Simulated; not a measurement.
# Cs2Gd2Mn2Se6, PBE: a self-consistent calculation at fixed positions

Program: an electronic-structure code (development build), plane waves with its own PAW datasets. The cell is strained, with displaced atoms. It was generated, and needn't be a real material.

## Input

Lengths are in Å, energies in eV and positions fractional. Keys for the starting density, mixing and convergence are left out.

```yaml
crystal:
  lattice:
    - [4.33165, 0.044333, 0.088948]
    - [2.083339, -7.952679, 0.135187]
    - [-0.233904, 0.128211, -11.288389]
  atoms:
    - { symbol: Cs, position: [0.687079, 0.526194, 0.740252] }
    - { symbol: Cs, position: [0.225134, 0.491572, 0.251058] }
    - { symbol: Gd, position: [0.042201, 0.993374, 0.998621] }
    - { symbol: Gd, position: [0.031771, 0.959636, 0.488475] }
    - { symbol: Mn, position: [0.487747, 0.080928, 0.750122] }
    - { symbol: Mn, position: [0.587472, 0.90441, 0.261958] }
    - { symbol: Se, position: [0.343846, 0.241583, 0.937865] }
    - { symbol: Se, position: [0.643703, 0.753857, 0.448033] }
    - { symbol: Se, position: [0.581434, 0.765031, 0.066938] }
    - { symbol: Se, position: [0.356284, 0.270171, 0.553198] }
    - { symbol: Se, position: [0.046688, 0.890443, 0.733163] }
    - { symbol: Se, position: [0.908871, 0.102508, 0.238155] }
kpoints:
  mp_grid: { grid: [4, 3, 2], shift: [0.0, 0.0, 0.0] }
magnetization:
  spin_polarized: false
scf:
  occupations: { method: fermi_dirac }
  lower_state_search: "off"
hamiltonian:
  pseudopotentials: { kind: paw }
  xc: pbe
basis:
  ecutwfc: 420
```

## Result

- Free energy: -70614.3937 eV per cell, -5884.5328 eV per atom (its zero depends on the PAW datasets)
- Energy extrapolated to zero smearing: -70613.3637 eV per cell
- Valence electrons: 180
- k-points at the start of the run: 14
- Spin: not polarised

Electrons near each atom are the smooth valence density's integral over a sphere (radii in Å: Cs 1.40, Gd 1.40, Mn 1.40, Se 1.40). The spheres may overlap, only waves up to 11 Å⁻¹ are summed, and the values aren't ionic charges.

| Atom | Electrons |
|---|---|
| Cs 1 | 6.69 |
| Cs 2 | 6.70 |
| Gd 3 | 15.82 |
| Gd 4 | 15.83 |
| Mn 5 | 14.08 |
| Mn 6 | 14.29 |
| Se 7 | 15.00 |
| Se 8 | 15.15 |
| Se 9 | 15.06 |
| Se 10 | 14.86 |
| Se 11 | 15.01 |
| Se 12 | 15.01 |

Long-wave Fourier components of the smooth valence density, as its integral over the cell times exp(-iG·r), in electrons:

| h k l | d, Å | Re | Im |
|---|---|---|---|
| 0 0 1 | 11.279 | -2.95 | -1.41 |
| 0 1 0 | 7.972 | 65.6 | 7.22 |
| 0 1 -1 | 6.583 | -13.0 | -4.21 |
| 0 1 1 | 6.439 | 19.4 | -7.47 |
| 0 0 2 | 5.639 | 4.97 | -2.15 |
| 0 1 -2 | 4.655 | -6.14 | 0.30 |
| 0 1 2 | 4.554 | -2.02 | 3.03 |
| 1 0 0 | 4.200 | -9.42 | -2.11 |
| 1 1 0 | 4.155 | -10.4 | 3.75 |
| 0 2 0 | 3.986 | -0.69 | 12.5 |
| 1 0 -1 | 3.980 | -23.2 | -2.95 |
| 1 1 -1 | 3.958 | 15.9 | -9.13 |
| 1 0 1 | 3.892 | 20.0 | -6.50 |
| 1 1 1 | 3.842 | -12.7 | -8.20 |

This state isn't known to be the ground state.
